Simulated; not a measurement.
# Au4I4S2, r2SCAN: a self-consistent calculation at fixed positions

Program: an electronic-structure code (development build), plane waves with its own PAW datasets. The cell is a known structure type with other elements put in, at an estimated volume. It was generated, and needn't be a real material.

## Input

Lengths are in Å, energies in eV and positions fractional. Keys for the starting density, mixing and convergence are left out.

```yaml
crystal:
  lattice:
    - [4.573305, 0.0, 0.0]
    - [-2.286652, 3.960601, 0.0]
    - [0.0, 0.0, 16.233902]
  atoms:
    - { symbol: Au, position: [0.3333, 0.6667, 0.8975] }
    - { symbol: Au, position: [0.6666, 0.3333, 0.3975] }
    - { symbol: Au, position: [0.3333, 0.6667, 0.6025] }
    - { symbol: Au, position: [0.6667, 0.3334, 0.1025] }
    - { symbol: I, position: [0.3333, 0.6667, 0.0809] }
    - { symbol: I, position: [0.6666, 0.3333, 0.5809] }
    - { symbol: I, position: [0.3333, 0.6667, 0.4191] }
    - { symbol: I, position: [0.6667, 0.3334, 0.9191] }
    - { symbol: S, position: [0.0, 0.0, 0.25] }
    - { symbol: S, position: [0.0, 0.0, 0.75] }
kpoints:
  mp_grid: { grid: [5, 5, 2], shift: [0.0, 0.0, 0.5] }
magnetization:
  spin_polarized: false
scf:
  occupations: { method: fermi_dirac }
  lower_state_search: "off"
hamiltonian:
  pseudopotentials: { kind: paw }
  xc: r2scan
basis:
  ecutwfc: 500
```

## Result

- Free energy: -84570.0158 eV per cell, -8457.0016 eV per atom (its zero depends on the PAW datasets)
- Energy extrapolated to zero smearing: -84569.7427 eV per cell
- Valence electrons: 156
- k-points at the start of the run: 15
- Spin: not polarised

Electrons near each atom are the smooth valence density's integral over a sphere (radii in Å: Au 1.40, I 1.40, S 1.32). The spheres may overlap, only waves up to 11 Å⁻¹ are summed, and the values aren't ionic charges.

| Atom | Electrons |
|---|---|
| Au 1 | 17.83 |
| Au 2 | 17.83 |
| Au 3 | 17.83 |
| Au 4 | 17.83 |
| I 5 | 15.15 |
| I 6 | 15.15 |
| I 7 | 15.15 |
| I 8 | 15.15 |
| S 9 | 4.86 |
| S 10 | 4.86 |

Long-wave Fourier components of the smooth valence density, as its integral over the cell times exp(-iG·r), in electrons:

| h k l | d, Å | Re | Im |
|---|---|---|---|
| 0 0 2 | 8.117 | 41.5 | 0.00 |
| 0 0 4 | 4.059 | -62.8 | 0.00 |
| 1 0 0 | 3.961 | -45.5 | -0.01 |
| 0 1 0 | 3.961 | -45.5 | 0.01 |
| 1 -1 0 | 3.961 | -45.5 | -0.02 |
| 1 0 1 | 3.848 | 8.78 | 0.01 |
| 1 0 -1 | 3.848 | -8.75 | 0.01 |
| 0 1 1 | 3.848 | -8.78 | 0.01 |
| 0 1 -1 | 3.848 | 8.75 | 0.01 |
| 1 -1 1 | 3.848 | -8.76 | 0.00 |
| 1 -1 -1 | 3.848 | 8.76 | 0.00 |
| 0 1 2 | 3.559 | -26.2 | 0.00 |
| 0 1 -2 | 3.559 | -26.2 | 0.00 |
| 1 0 2 | 3.559 | -26.2 | 0.00 |

This state isn't known to be the ground state.
